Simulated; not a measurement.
# Si2Pt2La, PBE with spin-orbit coupling: a self-consistent calculation at fixed positions

Program: an electronic-structure code (development build), plane waves with its own PAW datasets. The cell is a known structure type with other elements put in, at an estimated volume. It was generated, and needn't be a real material.

## Input

Lengths are in Å, energies in eV and positions fractional. Keys for the starting density, mixing and convergence are left out.

```yaml
crystal:
  lattice:
    - [0.0, 4.322886, 0.0]
    - [4.322886, 0.0, 0.0]
    - [2.161443, 2.161443, -4.970135]
  atoms:
    - { symbol: Si, position: [0.375, 0.375, 0.25] }
    - { symbol: Si, position: [0.625, 0.625, 0.75] }
    - { symbol: Pt, position: [0.75, 0.25, 0.5] }
    - { symbol: Pt, position: [0.25, 0.75, 0.5] }
    - { symbol: La, position: [0.0, 0.0, 0.0] }
kpoints:
  mp_grid: { grid: [5, 5, 4], shift: [0.5, 0.5, 0.5] }
magnetization:
  noncollinear: true
  spin_orbit: true
scf:
  occupations: { method: fermi_dirac, width: 0.0231 }
hamiltonian:
  pseudopotentials: { kind: paw_fr }
  xc: pbe
basis:
  ecutwfc: 420
```

## Result

- Free energy: -32647.3434 eV per cell, -6529.4687 eV per atom (its zero depends on the PAW datasets)
- Energy extrapolated to zero smearing: -32647.3388 eV per cell
- Valence electrons: 55
- k-points at the start of the run: 30
- Spin: spinor wavefunctions, with every site's spin moment under 0.01 μB

Electrons near each atom are the smooth valence density's integral over a sphere (radii in Å: Si 1.40, Pt 1.40, La 1.40). The spheres may overlap, only waves up to 11 Å⁻¹ are summed, and the values aren't ionic charges.

| Atom | Electrons |
|---|---|
| Si 1 | 3.66 |
| Si 2 | 3.66 |
| Pt 3 | 17.14 |
| Pt 4 | 17.14 |
| La 5 | 8.21 |

Long-wave Fourier components of the smooth valence density, as its integral over the cell times exp(-iG·r), in electrons:

| h k l | d, Å | Re | Im |
|---|---|---|---|
| 0 0 1 | 4.970 | -22.3 | 0.00 |
| 0 1 0 | 3.964 | 3.17 | 0.00 |
| 0 1 1 | 3.964 | 3.17 | 0.00 |
| 1 0 0 | 3.964 | 3.17 | 0.00 |
| 1 0 1 | 3.964 | 3.17 | 0.00 |
| 1 1 1 | 3.057 | -15.8 | 0.00 |
| 1 -1 0 | 3.057 | -15.8 | 0.00 |
| 0 1 2 | 2.630 | 3.98 | 0.00 |
| 0 1 -1 | 2.630 | 3.99 | 0.00 |
| 1 0 2 | 2.630 | 3.98 | 0.00 |
| 1 0 -1 | 2.630 | 3.99 | 0.00 |
| 1 1 0 | 2.604 | 21.7 | 0.00 |
| 1 1 2 | 2.604 | 21.7 | 0.00 |
| 1 -1 1 | 2.604 | 21.7 | 0.00 |

This state isn't known to be the ground state.
